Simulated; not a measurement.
# Cu2O4Cr2, r2SCAN: a self-consistent calculation at fixed positions

Program: an electronic-structure code (development build), plane waves with its own PAW datasets. The cell matches entry 8104065 of the Crystallography Open Database, at 1.007 times its volume per atom.

## Input

Lengths are in Å, energies in eV and positions fractional. Keys for the starting density, mixing and convergence are left out.

```yaml
crystal:
  lattice:
    - [2.98051408, 0.0, 0.0]
    - [-1.49025704, 2.58120136, 0.0]
    - [0.0, 0.0, 11.42496991]
  atoms:
    - { symbol: Cu, position: [0.3333, 0.6667, 0.25], spin: 1.0 }
    - { symbol: Cu, position: [0.6666, 0.3333, 0.75], spin: -1.0 }
    - { symbol: O, position: [0.3333, 0.6667, 0.0881], spin: 0.0 }
    - { symbol: O, position: [0.6666, 0.3333, 0.5881], spin: 0.0 }
    - { symbol: O, position: [0.3333, 0.6667, 0.4119], spin: 0.0 }
    - { symbol: O, position: [0.6667, 0.3334, 0.9119], spin: 0.0 }
    - { symbol: Cr, position: [0.0, 0.0, 0.0], spin: 3.0 }
    - { symbol: Cr, position: [0.0, 0.0, 0.5], spin: -3.0 }
kpoints:
  mp_grid: { grid: [7, 7, 2], shift: [0.0, 0.0, 0.5] }
magnetization:
  spin_polarized: true
scf:
  occupations: { method: fermi_dirac }
hamiltonian:
  pseudopotentials: { kind: paw }
  xc: r2scan
basis:
  ecutwfc: 500
```

## Result

- Free energy: -22305.8868 eV per cell, -2788.2359 eV per atom (its zero depends on the PAW datasets)
- Energy extrapolated to zero smearing: -22305.8868 eV per cell
- Valence electrons: 90
- k-points at the start of the run: 49
- Spin: collinear
- Total spin moment of the cell: about 0.0 μB

Electrons near each atom are the smooth valence density's integral over a sphere (radii in Å: Cu 1.40, O 0.95, Cr 1.40). The spheres may overlap, only waves up to 11 Å⁻¹ are summed, and the values aren't ionic charges. The spin moments are the program's own, from other spheres that don't overlap.

| Atom | Electrons | Spin moment, μB |
|---|---|---|
| Cu 1 | 18.95 | 0.00 |
| Cu 2 | 18.95 | 0.00 |
| O 3 | 5.80 | 0.01 |
| O 4 | 5.80 | -0.01 |
| O 5 | 5.80 | -0.01 |
| O 6 | 5.80 | 0.01 |
| Cr 7 | 14.01 | 2.45 |
| Cr 8 | 14.01 | -2.45 |

Long-wave Fourier components of the smooth valence density, as its integral over the cell times exp(-iG·r), in electrons:

| h k l | d, Å | Re | Im |
|---|---|---|---|
| 0 0 2 | 5.713 | -0.56 | 0.00 |
| 0 0 4 | 2.856 | 36.1 | 0.00 |
| 0 1 0 | 2.581 | -4.78 | 0.00 |
| 1 0 0 | 2.581 | -4.79 | -0.01 |
| 1 -1 0 | 2.581 | -4.79 | -0.01 |
| 0 1 1 | 2.518 | 30.2 | 0.00 |
| 0 1 -1 | 2.518 | -30.2 | 0.00 |
| 1 0 1 | 2.518 | -30.2 | -0.01 |
| 1 0 -1 | 2.518 | 30.2 | 0.01 |
| 1 -1 1 | 2.518 | 30.2 | 0.01 |
| 1 -1 -1 | 2.518 | -30.2 | -0.01 |
| 0 1 2 | 2.352 | 25.0 | 0.00 |
| 0 1 -2 | 2.352 | 25.0 | 0.00 |
| 1 0 2 | 2.352 | 25.0 | 0.01 |

This state isn't known to be the ground state.
